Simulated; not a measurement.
# HgSe2Co2, a composed functional: a self-consistent calculation at fixed positions

Program: an electronic-structure code (development build), plane waves with its own PAW datasets. The cell is a known structure type with other elements put in, at an estimated volume. It was generated, and needn't be a real material.

## Input

Lengths are in Å, energies in eV and positions fractional. Keys for the starting density, mixing and convergence are left out.

```yaml
crystal:
  lattice:
    - [0.0, 3.773698, 0.0]
    - [3.773698, 0.0, 0.0]
    - [1.886849, 1.886849, -6.618845]
  atoms:
    - { symbol: Hg, position: [0.0, 0.0, 0.0] }
    - { symbol: Se, position: [0.3537, 0.3537, 0.2926] }
    - { symbol: Se, position: [0.6463, 0.6463, 0.7074] }
    - { symbol: Co, position: [0.75, 0.25, 0.5], spin: 3.0 }
    - { symbol: Co, position: [0.25, 0.75, 0.5], spin: -3.0 }
kpoints:
  mp_grid: { grid: [5, 5, 3], shift: [0, 0, 0] }
magnetization:
  spin_polarized: true
scf:
  occupations: { method: fermi_dirac }
hamiltonian:
  pseudopotentials: { kind: paw }
  xc:
    exchange: pbe
    correlation: pbe
    exx: { coeff: 0.211, omega: 0.291 }
basis:
  ecutwfc: 420
```

## Result

- Free energy: -35006.1599 eV per cell, -7001.2320 eV per atom (its zero depends on the PAW datasets)
- Energy extrapolated to zero smearing: -35006.1471 eV per cell
- Valence electrons: 86
- k-points at the start of the run: 24
- Spin: collinear
- Total spin moment of the cell: about 0.0 μB

Electrons near each atom are the smooth valence density's integral over a sphere (radii in Å: Hg 1.40, Se 1.40, Co 1.39). The spheres may overlap, only waves up to 11 Å⁻¹ are summed, and the values aren't ionic charges. The spin moments are the program's own, from other spheres that don't overlap.

| Atom | Electrons | Spin moment, μB |
|---|---|---|
| Hg 1 | 18.56 | 0.00 |
| Se 2 | 15.36 | 0.00 |
| Se 3 | 15.36 | 0.00 |
| Co 4 | 16.90 | 2.12 |
| Co 5 | 16.90 | -2.12 |

Long-wave Fourier components of the smooth valence density, as its integral over the cell times exp(-iG·r), in electrons:

| h k l | d, Å | Re | Im |
|---|---|---|---|
| 0 0 1 | 6.619 | -21.3 | 0.00 |
| 0 1 0 | 3.629 | -0.33 | 0.00 |
| 0 1 1 | 3.629 | -0.33 | 0.00 |
| 1 0 0 | 3.629 | -0.33 | 0.00 |
| 1 0 1 | 3.629 | -0.33 | 0.00 |
| 0 0 2 | 3.309 | 20.0 | 0.00 |
| 0 1 2 | 2.868 | 31.8 | 0.00 |
| 0 1 -1 | 2.868 | 31.8 | 0.00 |
| 1 0 2 | 2.868 | 31.8 | 0.00 |
| 1 0 -1 | 2.868 | 31.8 | 0.00 |
| 1 1 1 | 2.668 | 7.82 | 0.00 |
| 1 -1 0 | 2.668 | 7.82 | 0.00 |
| 1 1 0 | 2.475 | 27.9 | 0.00 |
| 1 1 2 | 2.475 | 27.9 | 0.00 |

This state isn't known to be the ground state.
